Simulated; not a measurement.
# Li6Gd2Bi4, PBE: a self-consistent calculation at fixed positions

Program: an electronic-structure code (development build), plane waves with its own PAW datasets. The cell is disordered. It was generated, and needn't be a real material.

## Input

Lengths are in Å, energies in eV and positions fractional. Keys for the starting density, mixing and convergence are left out.

```yaml
crystal:
  lattice:
    - [7.131818, 0.092893, -0.095934]
    - [-1.736487, 5.205137, -0.320592]
    - [1.743955, -0.625618, 7.435341]
  atoms:
    - { symbol: Li, position: [0.962478, 0.845737, 0.9642] }
    - { symbol: Li, position: [0.574035, 0.707057, 0.971494] }
    - { symbol: Li, position: [0.854155, 0.232992, 0.140783] }
    - { symbol: Li, position: [0.32541, 0.491135, 0.561568] }
    - { symbol: Li, position: [0.648434, 0.466257, 0.635315] }
    - { symbol: Li, position: [0.547673, 0.302189, 0.3135] }
    - { symbol: Gd, position: [0.194904, 0.861938, 0.408475] }
    - { symbol: Gd, position: [0.394976, 0.009603, 0.795554] }
    - { symbol: Bi, position: [0.95864, 0.304821, 0.468213] }
    - { symbol: Bi, position: [0.072524, 0.41349, 0.853983] }
    - { symbol: Bi, position: [0.825349, 0.95456, 0.698059] }
    - { symbol: Bi, position: [0.2334, 0.265001, 0.160406] }
kpoints:
  mp_grid: { grid: [3, 4, 3], shift: [0.5, 0.5, 0.5] }
magnetization:
  spin_polarized: false
scf:
  occupations: { method: fermi_dirac }
  lower_state_search: "off"
hamiltonian:
  pseudopotentials: { kind: paw }
  xc: pbe
basis:
  ecutwfc: 420
```

## Result

- Free energy: -69462.4560 eV per cell, -5788.5380 eV per atom (its zero depends on the PAW datasets)
- Energy extrapolated to zero smearing: -69461.5390 eV per cell
- Valence electrons: 114
- k-points at the start of the run: 18
- Spin: not polarised

Electrons near each atom are the smooth valence density's integral over a sphere (radii in Å: Li 1.40, Gd 1.40, Bi 1.40). The spheres may overlap, only waves up to 11 Å⁻¹ are summed, and the values aren't ionic charges.

| Atom | Electrons |
|---|---|
| Li 1 | 2.84 |
| Li 2 | 2.61 |
| Li 3 | 2.87 |
| Li 4 | 2.97 |
| Li 5 | 2.88 |
| Li 6 | 2.67 |
| Gd 7 | 15.93 |
| Gd 8 | 15.93 |
| Bi 9 | 13.18 |
| Bi 10 | 13.03 |
| Bi 11 | 13.16 |
| Bi 12 | 13.12 |

Long-wave Fourier components of the smooth valence density, as its integral over the cell times exp(-iG·r), in electrons:

| h k l | d, Å | Re | Im |
|---|---|---|---|
| 0 0 1 | 7.400 | -9.53 | 15.6 |
| 1 0 0 | 6.708 | 20.8 | -23.9 |
| 1 0 1 | 5.427 | -22.5 | -7.58 |
| 0 1 0 | 5.178 | 15.5 | -16.4 |
| 1 -1 0 | 4.771 | -7.32 | 7.25 |
| 1 0 -1 | 4.612 | 3.47 | 0.56 |
| 0 1 -1 | 4.581 | 2.56 | -16.0 |
| 1 -1 1 | 4.576 | -0.10 | -4.27 |
| 0 1 1 | 3.969 | -11.4 | 4.75 |
| 0 0 2 | 3.700 | -7.44 | 13.9 |
| 1 1 0 | 3.649 | -11.3 | -11.0 |
| 1 -1 -1 | 3.612 | 15.5 | 11.4 |
| 1 0 2 | 3.487 | 27.1 | 7.40 |
| 1 -1 2 | 3.369 | 7.09 | -23.4 |

This state isn't known to be the ground state.
